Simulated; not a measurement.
# Br8Be2, a composed functional: a self-consistent calculation at fixed positions

Program: an electronic-structure code (development build), plane waves with its own PAW datasets. The cell is a known structure type with other elements put in, then strained and with its atoms displaced. It was generated, and needn't be a real material.

## Input

Lengths are in Å, energies in eV and positions fractional. Keys for the starting density, mixing and convergence are left out.

```yaml
crystal:
  lattice:
    - [-3.948426, 4.248557, 3.672725]
    - [4.069415, -4.161742, 3.710993]
    - [4.045843, 4.259159, -3.575513]
  atoms:
    - { symbol: Br, position: [0.378047, 0.824898, 0.519853] }
    - { symbol: Br, position: [0.797476, 0.767757, 0.482387] }
    - { symbol: Br, position: [0.759916, 0.784504, 0.952249] }
    - { symbol: Br, position: [0.791388, 0.362306, 0.114346] }
    - { symbol: Br, position: [0.673445, 0.212637, 0.461228] }
    - { symbol: Br, position: [0.230638, 0.700956, 0.942928] }
    - { symbol: Br, position: [0.253155, 0.226496, 0.033907] }
    - { symbol: Br, position: [0.235771, 0.306018, 0.548216] }
    - { symbol: Be, position: [0.113945, 0.907481, 0.230072] }
    - { symbol: Be, position: [0.890583, 0.148103, 0.781416] }
kpoints:
  mp_grid: { grid: [3, 3, 3], shift: [0.5, 0.0, 0.0] }
magnetization:
  spin_polarized: false
scf:
  occupations: { method: fermi_dirac }
  lower_state_search: "off"
hamiltonian:
  pseudopotentials: { kind: paw }
  xc: { exchange: { rpw86: 0.72, pbe: 0.28 }, correlation: pbesol }
basis:
  ecutwfc: 420
```

## Result

- Free energy: -22707.1211 eV per cell, -2270.7121 eV per atom (its zero depends on the PAW datasets)
- Energy extrapolated to zero smearing: -22706.9472 eV per cell
- Valence electrons: 60
- k-points at the start of the run: 14
- Spin: not polarised

Electrons near each atom are the smooth valence density's integral over a sphere (radii in Å: Br 1.40, Be 1.31). The spheres may overlap, only waves up to 11 Å⁻¹ are summed, and the values aren't ionic charges.

| Atom | Electrons |
|---|---|
| Br 1 | 5.87 |
| Br 2 | 5.94 |
| Br 3 | 5.96 |
| Br 4 | 5.90 |
| Br 5 | 5.87 |
| Br 6 | 5.92 |
| Br 7 | 5.94 |
| Br 8 | 5.92 |
| Be 9 | 1.28 |
| Be 10 | 1.23 |

Long-wave Fourier components of the smooth valence density, as its integral over the cell times exp(-iG·r), in electrons:

| h k l | d, Å | Re | Im |
|---|---|---|---|
| 0 0 1 | 5.938 | -1.07 | -0.85 |
| 1 -1 0 | 5.803 | 0.75 | 0.42 |
| 1 0 0 | 5.637 | -0.14 | 0.60 |
| 0 1 0 | 5.549 | 0.95 | 0.56 |
| 0 1 -1 | 5.512 | 0.88 | 0.29 |
| 1 0 -1 | 5.372 | 1.43 | -1.61 |
| 1 -1 1 | 4.252 | -2.97 | 0.36 |
| 1 -1 -1 | 4.055 | 5.37 | -4.35 |
| 1 1 -1 | 3.690 | 3.07 | 0.14 |
| 1 0 1 | 3.430 | 7.52 | -1.68 |
| 0 1 1 | 3.356 | -6.49 | 1.58 |
| 2 -1 0 | 3.336 | 7.91 | -0.94 |
| 0 1 -2 | 3.332 | 8.76 | 0.07 |
| 1 -2 1 | 3.323 | 5.39 | 0.56 |

This state isn't known to be the ground state.
